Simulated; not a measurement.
# GdRh3B, r2SCAN: a self-consistent calculation at fixed positions

Program: an electronic-structure code (development build), plane waves with its own PAW datasets. The cell is a known structure type with other elements put in, then strained and with its atoms displaced. It was generated, and needn't be a real material.

## Input

Lengths are in Å, energies in eV and positions fractional. Keys for the starting density, mixing and convergence are left out.

```yaml
crystal:
  lattice:
    - [4.212078, -0.027981, 0.022055]
    - [-0.027981, 4.220736, -0.003366]
    - [0.022055, -0.003366, 4.26253]
  atoms:
    - { symbol: Gd, position: [0.018426, 0.00819, 0.962473] }
    - { symbol: Rh, position: [0.008756, 0.508958, 0.476485] }
    - { symbol: Rh, position: [0.49082, 0.973825, 0.528728] }
    - { symbol: Rh, position: [0.539098, 0.481033, 0.027087] }
    - { symbol: B, position: [0.490731, 0.52902, 0.485164] }
kpoints:
  mp_grid: { grid: [4, 4, 4], shift: [0.5, 0.5, 0.0] }
magnetization:
  spin_polarized: false
scf:
  occupations: { method: fermi_dirac }
  lower_state_search: standard
hamiltonian:
  pseudopotentials: { kind: paw }
  xc: r2scan
basis:
  ecutwfc: 500
```

## Result

- Free energy: -28743.3121 eV per cell, -5748.6624 eV per atom (its zero depends on the PAW datasets)
- Energy extrapolated to zero smearing: -28743.1502 eV per cell
- Valence electrons: 72
- k-points at the start of the run: 32
- Spin: not polarised

Electrons near each atom are the smooth valence density's integral over a sphere (radii in Å: Gd 1.40, Rh 1.40, B 1.15). The spheres may overlap, only waves up to 11 Å⁻¹ are summed, and the values aren't ionic charges.

| Atom | Electrons |
|---|---|
| Gd 1 | 15.94 |
| Rh 2 | 16.48 |
| Rh 3 | 16.55 |
| Rh 4 | 16.46 |
| B 5 | 3.54 |

Long-wave Fourier components of the smooth valence density, as its integral over the cell times exp(-iG·r), in electrons:

| h k l | d, Å | Re | Im |
|---|---|---|---|
| 0 0 1 | 4.262 | -2.24 | 1.08 |
| 0 1 0 | 4.221 | -2.10 | 1.06 |
| 1 0 0 | 4.212 | -1.73 | 0.08 |
| 1 0 1 | 3.011 | 1.90 | 3.57 |
| 0 1 -1 | 3.001 | 1.48 | -12.3 |
| 1 -1 0 | 3.001 | 0.38 | -2.98 |
| 0 1 1 | 2.997 | 0.88 | 3.49 |
| 1 0 -1 | 2.980 | 0.37 | 1.82 |
| 1 1 0 | 2.962 | 1.15 | -4.43 |
| 1 -1 1 | 2.464 | 32.4 | -4.63 |
| 1 -1 -1 | 2.444 | 33.2 | -5.00 |
| 1 1 1 | 2.439 | 33.4 | -1.26 |
| 1 1 -1 | 2.425 | 31.9 | -1.49 |
| 0 0 2 | 2.131 | 27.8 | 0.46 |

This state isn't known to be the ground state.
